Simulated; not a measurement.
# Sn4Y4Au4, PBE: a self-consistent calculation at fixed positions

Program: an electronic-structure code (development build), plane waves with its own PAW datasets. The cell is a slab in vacuum. It was generated, and needn't be a real material.

## Input

Lengths are in Å, energies in eV and positions fractional. Keys for the starting density, mixing and convergence are left out.

```yaml
crystal:
  lattice:
    - [6.718863, 0.0, 0.0]
    - [0.130628, 4.81587, 0.0]
    - [0.0, 0.0, 22.235314]
  atoms:
    - { symbol: Sn, position: [0.240398, 0.266266, 0.047361] }
    - { symbol: Sn, position: [0.722913, 0.67938, 0.151667] }
    - { symbol: Sn, position: [0.234594, 0.159078, 0.25627] }
    - { symbol: Sn, position: [0.772098, 0.634466, 0.371079] }
    - { symbol: "Y", position: [0.752962, 0.229342, 0.053366] }
    - { symbol: "Y", position: [0.231005, 0.739362, 0.153109] }
    - { symbol: "Y", position: [0.769141, 0.175267, 0.25948] }
    - { symbol: "Y", position: [0.202937, 0.645217, 0.365326] }
    - { symbol: Au, position: [0.478259, 0.751398, 0.057521] }
    - { symbol: Au, position: [0.973142, 0.214649, 0.163531] }
    - { symbol: Au, position: [0.491892, 0.665173, 0.275146] }
    - { symbol: Au, position: [0.961077, 0.174865, 0.369686] }
kpoints:
  mp_grid: { grid: [3, 4, 1], shift: [0.0, 0.5, 0.0] }
magnetization:
  spin_polarized: false
scf:
  occupations: { method: fermi_dirac }
  lower_state_search: "off"
hamiltonian:
  pseudopotentials: { kind: paw }
  xc: pbe
basis:
  ecutwfc: 420
```

## Result

- Free energy: -92092.8398 eV per cell, -7674.4033 eV per atom (its zero depends on the PAW datasets)
- Energy extrapolated to zero smearing: -92092.7169 eV per cell
- Valence electrons: 176
- k-points at the start of the run: 6
- Spin: not polarised

Electrons near each atom are the smooth valence density's integral over a sphere (radii in Å: Sn 1.40, Y 1.40, Au 1.40). The spheres may overlap, only waves up to 11 Å⁻¹ are summed, and the values aren't ionic charges.

| Atom | Electrons |
|---|---|
| Sn 1 | 12.21 |
| Sn 2 | 12.33 |
| Sn 3 | 12.31 |
| Sn 4 | 12.36 |
| Y 5 | 8.81 |
| Y 6 | 8.90 |
| Y 7 | 8.98 |
| Y 8 | 8.88 |
| Au 9 | 17.95 |
| Au 10 | 18.12 |
| Au 11 | 17.90 |
| Au 12 | 18.01 |

Long-wave Fourier components of the smooth valence density, as its integral over the cell times exp(-iG·r), in electrons:

| h k l | d, Å | Re | Im |
|---|---|---|---|
| 0 0 1 | 22.235 | 31.3 | -126 |
| 0 0 2 | 11.118 | -27.7 | -14.7 |
| 0 0 3 | 7.412 | 24.4 | -27.4 |
| 1 0 0 | 6.716 | 6.02 | 3.96 |
| 1 0 1 | 6.429 | -13.6 | -16.4 |
| 1 0 -1 | 6.429 | -23.3 | 0.79 |
| 1 0 2 | 5.749 | -11.5 | 9.34 |
| 1 0 -2 | 5.749 | -2.02 | -14.8 |
| 0 0 4 | 5.559 | -19.7 | -28.2 |
| 1 0 3 | 4.977 | -6.38 | -16.4 |
| 1 0 -3 | 4.977 | -20.3 | 6.61 |
| 0 1 0 | 4.816 | -5.16 | -2.86 |
| 0 1 1 | 4.707 | 1.47 | 1.02 |
| 0 1 -1 | 4.707 | 4.11 | -5.52 |

This state isn't known to be the ground state.
